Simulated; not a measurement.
# Sm2In6, PBE: a self-consistent calculation at fixed positions

Program: an electronic-structure code (development build), plane waves with its own PAW datasets. The cell is a slab in vacuum. It was generated, and needn't be a real material.

## Input

Lengths are in Å, energies in eV and positions fractional. Keys for the starting density, mixing and convergence are left out.

```yaml
crystal:
  lattice:
    - [13.142739, 0.0, 0.0]
    - [-0.043437, 4.454246, 0.0]
    - [0.0, 0.0, 16.389154]
  atoms:
    - { symbol: Sm, position: [0.795506, 0.771422, 0.090171] }
    - { symbol: Sm, position: [0.377841, 0.245007, 0.124558] }
    - { symbol: In, position: [0.025315, 0.981692, 0.029876] }
    - { symbol: In, position: [0.151663, 0.528455, 0.189056] }
    - { symbol: In, position: [0.226682, 0.779313, 0.044456] }
    - { symbol: In, position: [0.943179, 0.28359, 0.186617] }
    - { symbol: In, position: [0.539982, 0.717338, 0.062288] }
    - { symbol: In, position: [0.634502, 0.247078, 0.165446] }
kpoints:
  mp_grid: { grid: [2, 4, 1], shift: [0.5, 0.5, 0.0] }
magnetization:
  spin_polarized: false
scf:
  occupations: { method: fermi_dirac }
  lower_state_search: "off"
hamiltonian:
  pseudopotentials: { kind: paw }
  xc: pbe
basis:
  ecutwfc: 420
```

## Result

- Free energy: -50063.8584 eV per cell, -6257.9823 eV per atom (its zero depends on the PAW datasets)
- Energy extrapolated to zero smearing: -50062.9240 eV per cell
- Valence electrons: 110
- k-points at the start of the run: 4
- Spin: not polarised

Electrons near each atom are the smooth valence density's integral over a sphere (radii in Å: Sm 1.40, In 1.40). The spheres may overlap, only waves up to 11 Å⁻¹ are summed, and the values aren't ionic charges.

| Atom | Electrons |
|---|---|
| Sm 1 | 13.65 |
| Sm 2 | 13.66 |
| In 3 | 11.37 |
| In 4 | 11.38 |
| In 5 | 11.46 |
| In 6 | 11.37 |
| In 7 | 11.43 |
| In 8 | 11.40 |

Long-wave Fourier components of the smooth valence density, as its integral over the cell times exp(-iG·r), in electrons:

| h k l | d, Å | Re | Im |
|---|---|---|---|
| 0 0 1 | 16.389 | 76.7 | -64.5 |
| 1 0 0 | 13.142 | 6.09 | -3.72 |
| 1 0 1 | 10.253 | 2.03 | -6.65 |
| 1 0 -1 | 10.253 | 1.02 | -0.40 |
| 0 0 2 | 8.195 | 13.1 | -73.7 |
| 1 0 2 | 6.954 | -1.34 | -0.53 |
| 1 0 -2 | 6.954 | -4.73 | -7.76 |
| 2 0 0 | 6.571 | 2.53 | -6.14 |
| 2 0 1 | 6.099 | -1.64 | -3.06 |
| 2 0 -1 | 6.099 | 4.46 | -2.47 |
| 0 0 3 | 5.463 | -20.9 | -37.6 |
| 2 0 2 | 5.126 | 1.58 | 3.23 |
| 2 0 -2 | 5.126 | -0.58 | -0.86 |
| 1 0 3 | 5.045 | 5.70 | 5.52 |

This state isn't known to be the ground state.
